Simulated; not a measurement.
# MnGa2S4, r2SCAN +U: a self-consistent calculation at fixed positions

Program: an electronic-structure code (development build), plane waves with its own PAW datasets. The cell is a known structure type with other elements put in, at an estimated volume. It was generated, and needn't be a real material.

## Input

Lengths are in Å, energies in eV and positions fractional. Keys for the starting density, mixing and convergence are left out.

```yaml
crystal:
  lattice:
    - [3.65536959, 0.0, 0.0]
    - [-1.82768479, 3.16564605, 0.0]
    - [0.0, 0.0, 12.06051872]
  atoms:
    - { symbol: Mn, position: [0.0, 0.0, 0.5] }
    - { symbol: Ga, position: [0.3333, 0.6667, 0.2092] }
    - { symbol: Ga, position: [0.6667, 0.3333, 0.7908] }
    - { symbol: S, position: [0.3333, 0.6667, 0.8694] }
    - { symbol: S, position: [0.6667, 0.3333, 0.1306] }
    - { symbol: S, position: [0.3333, 0.6667, 0.3927] }
    - { symbol: S, position: [0.6667, 0.3333, 0.6073] }
kpoints:
  mp_grid: { grid: [6, 6, 2], shift: [0.0, 0.0, 0.5] }
magnetization:
  spin_polarized: true
scf:
  occupations: { method: fermi_dirac }
hamiltonian:
  pseudopotentials: { kind: paw }
  xc: r2scan
  hubbard:
    projectors: all-electron-ortho-atomic
    sites: [{ species: Mn, l: d, u_eff: 3.83 }]
basis:
  ecutwfc: 500
```

## Result

- Free energy: -15113.2109 eV per cell, -2159.0301 eV per atom (its zero depends on the PAW datasets)
- Energy extrapolated to zero smearing: -15113.2099 eV per cell
- Valence electrons: 65
- k-points at the start of the run: 21
- Spin: collinear
- Total spin moment of the cell: about 5.0 μB

Electrons near each atom are the smooth valence density's integral over a sphere (radii in Å: Mn 1.40, Ga 1.40, S 1.32). The spheres may overlap, only waves up to 11 Å⁻¹ are summed, and the values aren't ionic charges. The spin moments are the program's own, from other spheres that don't overlap.

| Atom | Electrons | Spin moment, μB |
|---|---|---|
| Mn 1 | 14.19 | 4.38 |
| Ga 2 | 12.33 | 0.01 |
| Ga 3 | 12.33 | 0.01 |
| S 4 | 5.42 | 0.01 |
| S 5 | 5.42 | 0.01 |
| S 6 | 5.57 | 0.05 |
| S 7 | 5.57 | 0.05 |

Eigenvalues of the Hubbard occupation matrices (spin up; spin down):

- Mn 1 3d: 0.99 0.99 0.99 1.00 1.00; 0.02 0.03 0.03 0.12 0.12

Long-wave Fourier components of the smooth valence density, as its integral over the cell times exp(-iG·r), in electrons:

| h k l | d, Å | Re | Im |
|---|---|---|---|
| 0 0 1 | 12.060 | -9.38 | 0.00 |
| 0 0 2 | 6.030 | -5.21 | 0.00 |
| 0 0 3 | 4.020 | -28.4 | 0.00 |
| 0 1 0 | 3.166 | -4.51 | 0.00 |
| 1 0 0 | 3.166 | -4.51 | 0.00 |
| 1 -1 0 | 3.166 | -4.53 | 0.00 |
| 0 1 1 | 3.062 | 2.26 | 0.00 |
| 0 1 -1 | 3.062 | -27.2 | 0.00 |
| 1 0 1 | 3.062 | -27.2 | 0.00 |
| 1 0 -1 | 3.062 | 2.26 | 0.00 |
| 1 -1 1 | 3.062 | 2.25 | 0.00 |
| 1 -1 -1 | 3.062 | -27.2 | 0.00 |
| 0 0 4 | 3.015 | 9.53 | 0.00 |
| 0 1 2 | 2.803 | 16.6 | 0.00 |

This state isn't known to be the ground state.
